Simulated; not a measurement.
# SiFeF6, a composed functional: a self-consistent calculation at fixed positions

Program: an electronic-structure code (development build), plane waves with its own PAW datasets. The cell is a known structure type with other elements put in, then strained and with its atoms displaced. It was generated, and needn't be a real material.

## Input

Lengths are in Å, energies in eV and positions fractional. Keys for the starting density, mixing and convergence are left out.

```yaml
crystal:
  lattice:
    - [4.417442, -0.039469, -0.004941]
    - [-0.651587, 4.409288, -0.004329]
    - [-0.611036, -0.708375, 4.315682]
  atoms:
    - { symbol: Si, position: [0.003743, 0.993701, 0.006593] }
    - { symbol: Fe, position: [0.497605, 0.502994, 0.485705] }
    - { symbol: F, position: [0.762888, 0.737874, 0.072098] }
    - { symbol: F, position: [0.096834, 0.745626, 0.762392] }
    - { symbol: F, position: [0.755497, 0.072829, 0.761536] }
    - { symbol: F, position: [0.25347, 0.249148, 0.923114] }
    - { symbol: F, position: [0.262168, 0.919057, 0.259143] }
    - { symbol: F, position: [0.910671, 0.264899, 0.240843] }
kpoints:
  mp_grid: { grid: [3, 3, 3], shift: [0, 0, 0] }
magnetization:
  spin_polarized: false
scf:
  occupations: { method: fermi_dirac }
hamiltonian:
  pseudopotentials: { kind: paw }
  xc: { preset: r2scan0, exx: 0.32 }
basis:
  ecutwfc: 500
```

## Result

The hybrid ran on the mesh above. Its free energy and density were then corrected to a 4×4×4 mesh, by adding the change that an r2SCAN run showed between the two meshes.

- Free energy: -9978.0297 eV per cell, -1247.2537 eV per atom (its zero depends on the PAW datasets)
- Valence electrons: 62
- k-points at the start of the run: 14
- Spin: not polarised

Electrons near each atom are the smooth valence density's integral over a sphere (radii in Å: Si 1.40, Fe 1.40, F 0.96). The spheres may overlap, only waves up to 11 Å⁻¹ are summed, and the values aren't ionic charges.

| Atom | Electrons |
|---|---|
| Si 1 | 11.89 |
| Fe 2 | 14.19 |
| F 3 | 6.97 |
| F 4 | 6.93 |
| F 5 | 6.95 |
| F 6 | 6.93 |
| F 7 | 6.92 |
| F 8 | 6.90 |

Long-wave Fourier components of the smooth valence density, as its integral over the cell times exp(-iG·r), in electrons:

| h k l | d, Å | Re | Im |
|---|---|---|---|
| 0 1 0 | 4.343 | -1.06 | 0.60 |
| 0 0 1 | 4.314 | 1.22 | -1.05 |
| 1 0 0 | 4.306 | -0.40 | -0.49 |
| 1 -1 0 | 3.372 | 11.8 | -0.34 |
| 0 1 -1 | 3.348 | 13.4 | -2.10 |
| 1 0 -1 | 3.332 | 13.7 | -0.36 |
| 0 1 1 | 2.837 | 10.3 | 1.32 |
| 1 0 1 | 2.826 | 12.4 | 2.00 |
| 1 1 0 | 2.818 | 10.9 | -0.33 |
| 1 -1 -1 | 2.657 | -0.04 | -0.75 |
| 1 -1 1 | 2.656 | -2.14 | -0.74 |
| 1 1 -1 | 2.630 | -0.57 | 1.14 |
| 0 2 0 | 2.172 | -3.08 | -0.20 |
| 1 1 1 | 2.158 | -31.6 | 0.45 |

This state isn't known to be the ground state.
